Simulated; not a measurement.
# Cr2V4O8, PBE +U: a self-consistent calculation at fixed positions

Program: an electronic-structure code (development build), plane waves with its own PAW datasets. The cell is a known structure type with other elements put in, at an estimated volume. It was generated, and needn't be a real material.

## Input

Lengths are in Å, energies in eV and positions fractional. Keys for the starting density, mixing and convergence are left out.

```yaml
crystal:
  lattice:
    - [0.0, 3.92489603, 3.92489603]
    - [3.92489603, 0.0, 3.92489603]
    - [3.92489603, 3.92489603, 0.0]
  atoms:
    - { symbol: Cr, position: [0.125, 0.125, 0.125], spin: 3.0 }
    - { symbol: Cr, position: [0.875, 0.875, 0.875], spin: 3.0 }
    - { symbol: V, position: [0.5, 0.5, 0.5], spin: 2.0 }
    - { symbol: V, position: [0.0, 0.5, 0.5], spin: 2.0 }
    - { symbol: V, position: [0.5, 0.5, 0.0], spin: 2.0 }
    - { symbol: V, position: [0.5, 0.0, 0.5], spin: 2.0 }
    - { symbol: O, position: [0.2646, 0.2646, 0.2646], spin: 0.0 }
    - { symbol: O, position: [0.2938, 0.7354, 0.7354], spin: 0.0 }
    - { symbol: O, position: [0.2646, 0.2646, 0.7062], spin: 0.0 }
    - { symbol: O, position: [0.7354, 0.2938, 0.7354], spin: 0.0 }
    - { symbol: O, position: [0.7062, 0.2646, 0.2646], spin: 0.0 }
    - { symbol: O, position: [0.7354, 0.7354, 0.7354], spin: 0.0 }
    - { symbol: O, position: [0.2646, 0.7062, 0.2646], spin: 0.0 }
    - { symbol: O, position: [0.7354, 0.7354, 0.2938], spin: 0.0 }
kpoints:
  mp_grid: { grid: [4, 4, 4], shift: [0.0, 0.0, 0.0] }
magnetization:
  spin_polarized: true
scf:
  occupations: { method: fermi_dirac }
  lower_state_search: full
hamiltonian:
  pseudopotentials: { kind: paw }
  xc: pbe
  hubbard:
    projectors: atomic
    sites:
      - { species: Cr, l: d, u_eff: 5.49 }
      - { species: V, l: d, u_eff: 1.46 }
basis:
  ecutwfc: 420
```

## Result

- Free energy: -22932.6322 eV per cell, -1638.0452 eV per atom (its zero depends on the PAW datasets)
- Energy extrapolated to zero smearing: -22932.5353 eV per cell
- Valence electrons: 128
- k-points at the start of the run: 36 (the crystal's symmetry wasn't imposed)
- Spin: collinear
- Total spin moment of the cell: about 8.5 μB

Electrons near each atom are the smooth valence density's integral over a sphere (radii in Å: Cr 1.40, V 1.40, O 0.95). The spheres may overlap, only waves up to 11 Å⁻¹ are summed, and the values aren't ionic charges. The spin moments are the program's own, from other spheres that don't overlap.

| Atom | Electrons | Spin moment, μB |
|---|---|---|
| Cr 1 | 14.30 | 3.01 |
| Cr 2 | 14.30 | 3.01 |
| V 3 | 14.56 | 1.13 |
| V 4 | 14.56 | 1.13 |
| V 5 | 14.57 | -0.98 |
| V 6 | 14.57 | -0.98 |
| O 7 | 6.00 | -0.03 |
| O 8 | 6.00 | -0.03 |
| O 9 | 5.99 | -0.05 |
| O 10 | 5.99 | -0.05 |
| O 11 | 6.00 | -0.03 |
| O 12 | 6.00 | -0.03 |
| O 13 | 5.99 | -0.05 |
| O 14 | 5.99 | -0.05 |

Long-wave Fourier components of the smooth valence density, as its integral over the cell times exp(-iG·r), in electrons:

| h k l | d, Å | Re | Im |
|---|---|---|---|
| 0 0 1 | 4.532 | -10.3 | 0.00 |
| 0 1 0 | 4.532 | -10.3 | 0.00 |
| 1 0 0 | 4.532 | -10.3 | 0.00 |
| 1 1 1 | 4.532 | 10.4 | 0.00 |
| 0 1 1 | 3.925 | -0.04 | 0.00 |
| 0 1 -1 | 2.775 | 19.1 | 0.00 |
| 1 0 -1 | 2.775 | 19.1 | 0.00 |
| 1 1 2 | 2.775 | -19.1 | 0.00 |
| 1 2 1 | 2.775 | -19.1 | 0.00 |
| 1 -1 0 | 2.775 | 19.1 | 0.00 |
| 2 1 1 | 2.775 | -19.1 | 0.00 |
| 0 1 2 | 2.367 | -23.5 | 0.00 |
| 0 2 1 | 2.367 | -23.5 | 0.00 |
| 1 0 2 | 2.367 | -23.6 | 0.00 |

This state isn't known to be the ground state.
